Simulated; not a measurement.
# Te4K4Na4, PBE: a self-consistent calculation at fixed positions

Program: an electronic-structure code (development build), plane waves with its own PAW datasets. The cell matches entry 7222984 of the Crystallography Open Database, at 1.004 times its volume per atom.

## Input

Lengths are in Å, energies in eV and positions fractional. Keys for the starting density, mixing and convergence are left out.

```yaml
crystal:
  lattice:
    - [8.532527, 0.0, 0.0]
    - [0.0, 5.140945, 0.0]
    - [0.0, 0.0, 9.277534]
  atoms:
    - { symbol: Te, position: [0.2886, 0.25, 0.8934] }
    - { symbol: Te, position: [0.2114, 0.75, 0.3934] }
    - { symbol: Te, position: [0.7886, 0.25, 0.6066] }
    - { symbol: Te, position: [0.7114, 0.75, 0.1066] }
    - { symbol: K, position: [0.0133, 0.25, 0.1847] }
    - { symbol: K, position: [0.4867, 0.75, 0.6847] }
    - { symbol: K, position: [0.5133, 0.25, 0.3153] }
    - { symbol: K, position: [0.9867, 0.75, 0.8153] }
    - { symbol: Na, position: [0.147, 0.25, 0.5751] }
    - { symbol: Na, position: [0.353, 0.75, 0.0751] }
    - { symbol: Na, position: [0.647, 0.25, 0.9249] }
    - { symbol: Na, position: [0.853, 0.75, 0.4249] }
kpoints:
  mp_grid: { grid: [2, 4, 2], shift: [0.0, 0.0, 0.5] }
magnetization:
  spin_polarized: false
scf:
  occupations: { method: fermi_dirac }
  lower_state_search: "off"
hamiltonian:
  pseudopotentials: { kind: paw }
  xc: pbe
basis:
  ecutwfc: 420
```

## Result

- Free energy: -40028.7263 eV per cell, -3335.7272 eV per atom (its zero depends on the PAW datasets)
- Energy extrapolated to zero smearing: -40028.7263 eV per cell
- Valence electrons: 136
- k-points at the start of the run: 6
- Spin: not polarised

Electrons near each atom are the smooth valence density's integral over a sphere (radii in Å: Te 1.40, K 1.40, Na 1.40). The spheres may overlap, only waves up to 11 Å⁻¹ are summed, and the values aren't ionic charges.

| Atom | Electrons |
|---|---|
| Te 1 | 14.17 |
| Te 2 | 14.17 |
| Te 3 | 14.17 |
| Te 4 | 14.17 |
| K 5 | 7.82 |
| K 6 | 7.82 |
| K 7 | 7.82 |
| K 8 | 7.82 |
| Na 9 | 8.27 |
| Na 10 | 8.27 |
| Na 11 | 8.27 |
| Na 12 | 8.27 |

Long-wave Fourier components of the smooth valence density, as its integral over the cell times exp(-iG·r), in electrons:

| h k l | d, Å | Re | Im |
|---|---|---|---|
| 1 0 1 | 6.280 | -16.2 | 0.00 |
| 1 0 -1 | 6.280 | -16.2 | 0.00 |
| 0 0 2 | 4.639 | 11.2 | 0.00 |
| 0 1 1 | 4.497 | 20.6 | 0.00 |
| 0 1 -1 | 4.497 | -20.6 | 0.00 |
| 2 0 0 | 4.266 | -25.8 | 0.00 |
| 1 0 2 | 4.075 | 24.3 | 0.00 |
| 1 0 -2 | 4.075 | -24.3 | 0.00 |
| 1 1 1 | 3.978 | -15.6 | 0.00 |
| 1 1 -1 | 3.978 | -15.6 | 0.00 |
| 1 -1 1 | 3.978 | 15.6 | 0.00 |
| 1 -1 -1 | 3.978 | 15.6 | 0.00 |
| 2 0 1 | 3.876 | -4.33 | 0.00 |
| 2 0 -1 | 3.876 | 4.33 | 0.00 |

This state isn't known to be the ground state.
